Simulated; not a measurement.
# IrCs2F6, a composed functional: a self-consistent calculation at fixed positions

Program: an electronic-structure code (development build), plane waves with its own PAW datasets. The cell is strained, with displaced atoms. It was generated, and needn't be a real material.

## Input

Lengths are in Å, energies in eV and positions fractional. Keys for the starting density, mixing and convergence are left out.

```yaml
crystal:
  lattice:
    - [6.323236, -0.052036, -0.090027]
    - [-3.206682, 5.478969, 0.179574]
    - [-0.072234, 0.124668, 5.192993]
  atoms:
    - { symbol: Ir, position: [0.997835, 0.004215, 0.502181] }
    - { symbol: Cs, position: [0.670405, 0.350877, 0.183739] }
    - { symbol: Cs, position: [0.340276, 0.666598, 0.791792] }
    - { symbol: F, position: [0.153362, 0.301317, 0.29748] }
    - { symbol: F, position: [0.702663, 0.855048, 0.268331] }
    - { symbol: F, position: [0.152815, 0.85711, 0.300701] }
    - { symbol: F, position: [0.298855, 0.15248, 0.700653] }
    - { symbol: F, position: [0.847195, 0.696626, 0.723173] }
    - { symbol: F, position: [0.853161, 0.162409, 0.723024] }
kpoints:
  mp_grid: { grid: [4, 4, 4], shift: [0.5, 0.0, 0.0] }
magnetization:
  spin_polarized: false
scf:
  occupations: { method: fermi_dirac }
  lower_state_search: "off"
hamiltonian:
  pseudopotentials: { kind: paw }
  xc:
    exchange: { pbe: { weight: 1.0, kappa: 0.768, mu: 0.1752 } }
    correlation: pbesol
total_charge: 1
basis:
  ecutwfc: 420
```

## Result

- Free energy: -27996.4011 eV per cell, -3110.7112 eV per atom (its zero depends on the PAW datasets)
- Energy extrapolated to zero smearing: -27996.2171 eV per cell
- Valence electrons: 76
- k-points at the start of the run: 32
- Spin: not polarised

Electrons near each atom are the smooth valence density's integral over a sphere (radii in Å: Ir 1.40, Cs 1.40, F 0.96). The spheres may overlap, only waves up to 11 Å⁻¹ are summed, and the values aren't ionic charges.

| Atom | Electrons |
|---|---|
| Ir 1 | 16.07 |
| Cs 2 | 6.65 |
| Cs 3 | 6.65 |
| F 4 | 6.66 |
| F 5 | 6.61 |
| F 6 | 6.61 |
| F 7 | 6.64 |
| F 8 | 6.62 |
| F 9 | 6.59 |

Long-wave Fourier components of the smooth valence density, as its integral over the cell times exp(-iG·r), in electrons:

| h k l | d, Å | Re | Im |
|---|---|---|---|
| 1 -1 0 | 5.505 | 19.5 | 0.34 |
| 0 1 0 | 5.448 | 18.1 | -0.65 |
| 1 0 0 | 5.431 | 18.8 | 0.30 |
| 0 0 1 | 5.187 | -18.4 | 0.67 |
| 1 -1 -1 | 3.870 | -15.4 | 0.68 |
| 0 1 1 | 3.850 | -14.6 | 0.37 |
| 1 0 1 | 3.752 | -16.1 | 3.14 |
| 1 0 -1 | 3.750 | -14.6 | 2.59 |
| 1 -1 1 | 3.687 | -14.1 | -0.45 |
| 0 1 -1 | 3.669 | -16.2 | 1.48 |
| 1 -2 0 | 3.170 | 6.47 | 0.69 |
| 2 -1 0 | 3.160 | 6.56 | -0.05 |
| 1 1 0 | 3.128 | 6.36 | -1.34 |
| 1 -2 -1 | 2.775 | -5.59 | 0.31 |

This state isn't known to be the ground state.
